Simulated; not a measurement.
# Mg2Tl2Na, a composed functional: a self-consistent calculation at fixed positions

Program: an electronic-structure code (development build), plane waves with its own PAW datasets. The cell is a known structure type with other elements put in, then strained and with its atoms displaced. It was generated, and needn't be a real material.

## Input

Lengths are in Å, energies in eV and positions fractional. Keys for the starting density, mixing and convergence are left out.

```yaml
crystal:
  lattice:
    - [2.282807, 4.007217, -0.022774]
    - [-2.312193, 4.024183, -0.092394]
    - [0.113041, -0.107963, 7.32257]
  atoms:
    - { symbol: Mg, position: [0.368705, 0.293789, 0.637932] }
    - { symbol: Mg, position: [0.696727, 0.6396, 0.36624] }
    - { symbol: Tl, position: [0.327785, 0.365543, 0.262858] }
    - { symbol: Tl, position: [0.659589, 0.678397, 0.736242] }
    - { symbol: Na, position: [0.943018, 0.955151, 0.010219] }
kpoints:
  mp_grid: { grid: [5, 5, 3], shift: [0.0, 0.5, 0.0] }
magnetization:
  spin_polarized: false
scf:
  occupations: { method: fermi_dirac }
  lower_state_search: "off"
hamiltonian:
  pseudopotentials: { kind: paw }
  xc: { exchange: r2scan, correlation: pbe }
basis:
  ecutwfc: 500
```

## Result

- Free energy: -28253.5030 eV per cell, -5650.7006 eV per atom (its zero depends on the PAW datasets)
- Energy extrapolated to zero smearing: -28253.4567 eV per cell
- Valence electrons: 55
- k-points at the start of the run: 38
- Spin: not polarised

Electrons near each atom are the smooth valence density's integral over a sphere (radii in Å: Mg 1.40, Tl 1.40, Na 1.40). The spheres may overlap, only waves up to 11 Å⁻¹ are summed, and the values aren't ionic charges.

| Atom | Electrons |
|---|---|
| Mg 1 | 9.00 |
| Mg 2 | 9.03 |
| Tl 3 | 11.43 |
| Tl 4 | 11.44 |
| Na 5 | 8.26 |

Long-wave Fourier components of the smooth valence density, as its integral over the cell times exp(-iG·r), in electrons:

| h k l | d, Å | Re | Im |
|---|---|---|---|
| 0 0 1 | 7.318 | -5.72 | -0.38 |
| 1 1 0 | 4.014 | -10.1 | 5.13 |
| 0 1 0 | 3.998 | -9.93 | 1.86 |
| 1 0 0 | 3.975 | -10.0 | 3.89 |
| 0 0 2 | 3.659 | -11.4 | -0.95 |
| 0 1 -1 | 3.571 | 15.4 | -0.87 |
| 1 1 -1 | 3.563 | 6.38 | 6.26 |
| 1 0 1 | 3.511 | 8.03 | -1.76 |
| 1 1 1 | 3.477 | 16.1 | 2.43 |
| 1 0 -1 | 3.476 | 16.2 | 4.33 |
| 0 1 1 | 3.450 | 8.80 | 6.07 |
| 0 1 -2 | 2.756 | 23.3 | 4.79 |
| 1 1 -2 | 2.744 | 1.28 | 3.38 |
| 1 0 2 | 2.708 | 3.78 | 4.19 |

This state isn't known to be the ground state.
